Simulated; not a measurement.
# B4Ir4Eu2, PBEsol: a self-consistent calculation at fixed positions

Program: an electronic-structure code (development build), plane waves with its own PAW datasets. The cell is a slab in vacuum. It was generated, and needn't be a real material.

## Input

Lengths are in Å, energies in eV and positions fractional. Keys for the starting density, mixing and convergence are left out.

```yaml
crystal:
  lattice:
    - [6.185564, 0.0, 0.0]
    - [-1.451579, -5.41709, 0.0]
    - [0.0, 0.0, 20.68247901]
  atoms:
    - { symbol: B, position: [0.16973, 0.182996, 0.42784578] }
    - { symbol: B, position: [0.044494, 0.645996, 0.51467924] }
    - { symbol: B, position: [0.441414, 0.263834, 0.56275118] }
    - { symbol: B, position: [0.562849, 0.84256, 0.49289053] }
    - { symbol: Ir, position: [0.933713, 0.840621, 0.43631002] }
    - { symbol: Ir, position: [0.291551, 0.974811, 0.50571473] }
    - { symbol: Ir, position: [0.707276, 0.562727, 0.56106672] }
    - { symbol: Ir, position: [0.3036, 0.482949, 0.50582476] }
    - { symbol: Eu, position: [0.950491, 0.175513, 0.58902412] }
    - { symbol: Eu, position: [0.718962, 0.301651, 0.41097588] }
kpoints:
  mp_grid: { grid: [3, 4, 1], shift: [0.0, 0.5, 0.0] }
magnetization:
  spin_polarized: false
scf:
  occupations: { method: fermi_dirac, width: 0.1065 }
  lower_state_search: "off"
hamiltonian:
  pseudopotentials: { kind: paw }
  xc: pbesol
efield:
  axis: 3
  dipole_correction: true
basis:
  ecutwfc: 420
```

## Result

- Free energy: -65119.1473 eV per cell, -6511.9147 eV per atom (its zero depends on the PAW datasets)
- Energy extrapolated to zero smearing: -65118.1146 eV per cell
- Valence electrons: 114
- k-points at the start of the run: 6
- Spin: not polarised

Electrons near each atom are the smooth valence density's integral over a sphere (radii in Å: B 1.15, Ir 1.40, Eu 1.40). The spheres may overlap, only waves up to 11 Å⁻¹ are summed, and the values aren't ionic charges.

| Atom | Electrons |
|---|---|
| B 1 | 2.63 |
| B 2 | 3.13 |
| B 3 | 3.16 |
| B 4 | 2.70 |
| Ir 5 | 15.99 |
| Ir 6 | 16.45 |
| Ir 7 | 16.02 |
| Ir 8 | 16.27 |
| Eu 9 | 14.70 |
| Eu 10 | 14.65 |

Long-wave Fourier components of the smooth valence density, as its integral over the cell times exp(-iG·r), in electrons:

| h k l | d, Å | Re | Im |
|---|---|---|---|
| 0 0 1 | 20.683 | -104 | 0.94 |
| 0 0 2 | 10.341 | 78.7 | -2.03 |
| 0 0 3 | 6.894 | -45.6 | 3.30 |
| 1 0 0 | 5.975 | 10.7 | 7.46 |
| 1 0 1 | 5.740 | -5.80 | -3.30 |
| 1 0 -1 | 5.740 | -10.6 | -3.73 |
| 0 1 0 | 5.417 | -3.29 | -7.33 |
| 0 1 1 | 5.240 | 5.35 | 1.33 |
| 0 1 -1 | 5.240 | 1.11 | 7.80 |
| 1 0 2 | 5.173 | -2.04 | -6.28 |
| 1 0 -2 | 5.173 | 5.70 | -7.46 |
| 0 0 4 | 5.171 | 14.9 | -4.62 |
| 0 1 2 | 4.799 | -6.82 | 8.92 |
| 0 1 -2 | 4.799 | 0.81 | -3.96 |

This state isn't known to be the ground state.
